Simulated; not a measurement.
# RbSnAg2S4, r2SCAN: a self-consistent calculation at fixed positions

Program: an electronic-structure code (development build), plane waves with its own PAW datasets. The cell is a known structure type with other elements put in, at an estimated volume. It was generated, and needn't be a real material.

## Input

Lengths are in Å, energies in eV and positions fractional. Keys for the starting density, mixing and convergence are left out.

```yaml
crystal:
  lattice:
    - [0.0, 6.086558, 0.0]
    - [6.086558, 0.0, 0.0]
    - [3.043279, 3.043279, -5.810861]
  atoms:
    - { symbol: Rb, position: [0.0, 0.0, 0.0] }
    - { symbol: Sn, position: [0.5, 0.5, 0.0] }
    - { symbol: Ag, position: [0.25, 0.75, 0.5] }
    - { symbol: Ag, position: [0.75, 0.25, 0.5] }
    - { symbol: S, position: [0.377, 0.377, 0.736] }
    - { symbol: S, position: [0.623, 0.113, 0.264] }
    - { symbol: S, position: [0.887, 0.887, 0.736] }
    - { symbol: S, position: [0.113, 0.623, 0.264] }
kpoints:
  mp_grid: { grid: [4, 4, 3], shift: [0.0, 0.0, 0.0] }
magnetization:
  spin_polarized: false
scf:
  occupations: { method: fermi_dirac }
  lower_state_search: "off"
hamiltonian:
  pseudopotentials: { kind: paw }
  xc: r2scan
basis:
  ecutwfc: 500
```

## Result

- Free energy: -28147.7765 eV per cell, -3518.4721 eV per atom (its zero depends on the PAW datasets)
- Energy extrapolated to zero smearing: -28147.6739 eV per cell
- Valence electrons: 85
- k-points at the start of the run: 17
- Spin: not polarised

Electrons near each atom are the smooth valence density's integral over a sphere (radii in Å: Rb 1.40, Sn 1.40, Ag 1.40, S 1.32). The spheres may overlap, only waves up to 11 Å⁻¹ are summed, and the values aren't ionic charges.

| Atom | Electrons |
|---|---|
| Rb 1 | 7.76 |
| Sn 2 | 11.95 |
| Ag 3 | 18.00 |
| Ag 4 | 18.00 |
| S 5 | 5.27 |
| S 6 | 5.27 |
| S 7 | 5.27 |
| S 8 | 5.27 |

Long-wave Fourier components of the smooth valence density, as its integral over the cell times exp(-iG·r), in electrons:

| h k l | d, Å | Re | Im |
|---|---|---|---|
| 0 0 1 | 5.811 | -16.7 | 0.00 |
| 0 1 0 | 5.392 | -4.07 | 0.00 |
| 0 1 1 | 5.392 | -4.07 | 0.00 |
| 1 0 0 | 5.392 | -4.07 | 0.00 |
| 1 0 1 | 5.392 | -4.07 | 0.00 |
| 1 1 1 | 4.304 | -14.5 | 0.00 |
| 1 -1 0 | 4.304 | -14.5 | 0.00 |
| 1 1 0 | 3.458 | 41.5 | 13.0 |
| 1 1 2 | 3.458 | 41.5 | -13.0 |
| 1 -1 1 | 3.458 | 41.5 | 13.0 |
| 1 -1 -1 | 3.458 | 41.5 | -13.0 |
| 0 1 2 | 3.268 | -4.12 | 0.00 |
| 0 1 -1 | 3.268 | -4.12 | 0.00 |
| 1 0 2 | 3.268 | -4.12 | 0.00 |

This state isn't known to be the ground state.
